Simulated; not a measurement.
# Na2Fe2F6, PBE: a self-consistent calculation at fixed positions

Program: an electronic-structure code (development build), plane waves with its own PAW datasets. The cell is strained, with displaced atoms. It was generated, and needn't be a real material.

## Input

Lengths are in Å, energies in eV and positions fractional. Keys for the starting density, mixing and convergence are left out.

```yaml
crystal:
  lattice:
    - [3.045314, 0.001, 0.001428]
    - [1.521031, -4.940731, 0.003587]
    - [-0.003395, 0.004198, -7.226147]
  atoms:
    - { symbol: Na, position: [0.727351, 0.529062, 0.77314] }
    - { symbol: Na, position: [0.30068, 0.5198, 0.254241] }
    - { symbol: Fe, position: [0.954457, 0.944246, 0.994614] }
    - { symbol: Fe, position: [0.033029, 0.997976, 0.494284] }
    - { symbol: F, position: [0.070645, 0.815242, 0.738224] }
    - { symbol: F, position: [0.927214, 0.152607, 0.257319] }
    - { symbol: F, position: [0.662811, 0.72876, 0.072592] }
    - { symbol: F, position: [0.382424, 0.249724, 0.545555] }
    - { symbol: F, position: [0.28958, 0.256203, 0.953095] }
    - { symbol: F, position: [0.658567, 0.760357, 0.453292] }
kpoints:
  mp_grid: { grid: [6, 4, 3], shift: [0.0, 0.5, 0.0] }
magnetization:
  spin_polarized: false
scf:
  occupations: { method: fermi_dirac }
  lower_state_search: "off"
hamiltonian:
  pseudopotentials: { kind: paw }
  xc: pbe
basis:
  ecutwfc: 420
```

## Result

- Free energy: -16785.5061 eV per cell, -1678.5506 eV per atom (its zero depends on the PAW datasets)
- Energy extrapolated to zero smearing: -16785.4321 eV per cell
- Valence electrons: 92
- k-points at the start of the run: 36
- Spin: not polarised

Electrons near each atom are the smooth valence density's integral over a sphere (radii in Å: Na 1.40, Fe 1.40, F 0.96). The spheres may overlap, only waves up to 11 Å⁻¹ are summed, and the values aren't ionic charges.

| Atom | Electrons |
|---|---|
| Na 1 | 8.56 |
| Na 2 | 8.43 |
| Fe 3 | 16.21 |
| Fe 4 | 16.35 |
| F 5 | 6.76 |
| F 6 | 6.73 |
| F 7 | 6.82 |
| F 8 | 6.72 |
| F 9 | 6.69 |
| F 10 | 6.75 |

Long-wave Fourier components of the smooth valence density, as its integral over the cell times exp(-iG·r), in electrons:

| h k l | d, Å | Re | Im |
|---|---|---|---|
| 0 0 1 | 7.226 | -0.23 | -1.18 |
| 0 1 0 | 4.941 | 17.0 | 7.76 |
| 0 1 -1 | 4.081 | -0.08 | 4.70 |
| 0 1 1 | 4.077 | -6.61 | 3.01 |
| 0 0 2 | 3.613 | 17.5 | 2.55 |
| 0 1 -2 | 2.918 | 27.0 | 0.33 |
| 0 1 2 | 2.915 | 30.6 | 0.18 |
| 1 0 0 | 2.911 | 17.4 | 1.40 |
| 1 1 0 | 2.910 | 13.6 | 4.33 |
| 1 0 -1 | 2.700 | 4.27 | 3.07 |
| 1 1 -1 | 2.700 | -5.43 | 7.58 |
| 1 0 1 | 2.700 | -0.48 | 6.36 |
| 1 1 1 | 2.698 | -0.96 | 1.42 |
| 0 2 0 | 2.471 | 5.23 | 1.82 |

This state isn't known to be the ground state.
